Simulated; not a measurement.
# Ru4Te8, PBE: a self-consistent calculation at fixed positions

Program: an electronic-structure code (development build), plane waves with its own PAW datasets. The cell is a slab in vacuum. It was generated, and needn't be a real material.

## Input

Lengths are in Å, energies in eV and positions fractional. Keys for the starting density, mixing and convergence are left out.

```yaml
crystal:
  lattice:
    - [6.666014, 0.0, 0.0]
    - [-0.139066, 6.662479, 0.0]
    - [0.0, 0.0, 21.70737542]
  atoms:
    - { symbol: Ru, position: [0.983782, 0.05782, 0.3739814] }
    - { symbol: Ru, position: [0.011557, 0.404075, 0.50773271] }
    - { symbol: Ru, position: [0.510925, 0.531203, 0.37254966] }
    - { symbol: Ru, position: [0.494189, 0.935138, 0.5126251] }
    - { symbol: Te, position: [0.336812, 0.912569, 0.39737804] }
    - { symbol: Te, position: [0.352293, 0.272048, 0.54807613] }
    - { symbol: Te, position: [0.611794, 0.553827, 0.48196639] }
    - { symbol: Te, position: [0.631676, 0.938083, 0.62597972] }
    - { symbol: Te, position: [0.117874, 0.396856, 0.40152768] }
    - { symbol: Te, position: [0.132975, 0.794656, 0.54028387] }
    - { symbol: Te, position: [0.888203, 0.056835, 0.48622107] }
    - { symbol: Te, position: [0.852917, 0.44169, 0.62745034] }
kpoints:
  mp_grid: { grid: [3, 3, 1], shift: [0.0, 0.0, 0.0] }
magnetization:
  spin_polarized: false
scf:
  occupations: { method: fermi_dirac }
hamiltonian:
  pseudopotentials: { kind: paw }
  xc: pbe
basis:
  ecutwfc: 420
```

## Result

- Free energy: -79348.4225 eV per cell, -6612.3685 eV per atom (its zero depends on the PAW datasets)
- Energy extrapolated to zero smearing: -79348.2409 eV per cell
- Valence electrons: 192
- k-points at the start of the run: 5
- Spin: not polarised

Electrons near each atom are the smooth valence density's integral over a sphere (radii in Å: Ru 1.40, Te 1.40). The spheres may overlap, only waves up to 11 Å⁻¹ are summed, and the values aren't ionic charges.

| Atom | Electrons |
|---|---|
| Ru 1 | 15.13 |
| Ru 2 | 15.37 |
| Ru 3 | 14.91 |
| Ru 4 | 15.22 |
| Te 5 | 14.05 |
| Te 6 | 14.13 |
| Te 7 | 14.14 |
| Te 8 | 13.94 |
| Te 9 | 14.25 |
| Te 10 | 14.13 |
| Te 11 | 14.28 |
| Te 12 | 13.90 |

Long-wave Fourier components of the smooth valence density, as its integral over the cell times exp(-iG·r), in electrons:

| h k l | d, Å | Re | Im |
|---|---|---|---|
| 0 0 1 | 21.707 | -163 | -11.1 |
| 0 0 2 | 10.854 | 93.9 | 15.3 |
| 0 0 3 | 7.236 | -23.9 | -9.36 |
| 1 0 0 | 6.665 | 2.96 | -2.71 |
| 0 1 0 | 6.662 | 3.19 | -6.27 |
| 1 0 1 | 6.371 | -21.4 | 2.42 |
| 1 0 -1 | 6.371 | 15.5 | 7.34 |
| 0 1 1 | 6.369 | -4.67 | 6.19 |
| 0 1 -1 | 6.369 | -1.73 | 4.48 |
| 1 0 2 | 5.679 | 26.3 | -4.51 |
| 1 0 -2 | 5.679 | -20.7 | -12.8 |
| 0 1 2 | 5.678 | 5.12 | -4.91 |
| 0 1 -2 | 5.678 | 1.06 | -1.07 |
| 0 0 4 | 5.427 | -13.0 | -4.65 |

This state isn't known to be the ground state.
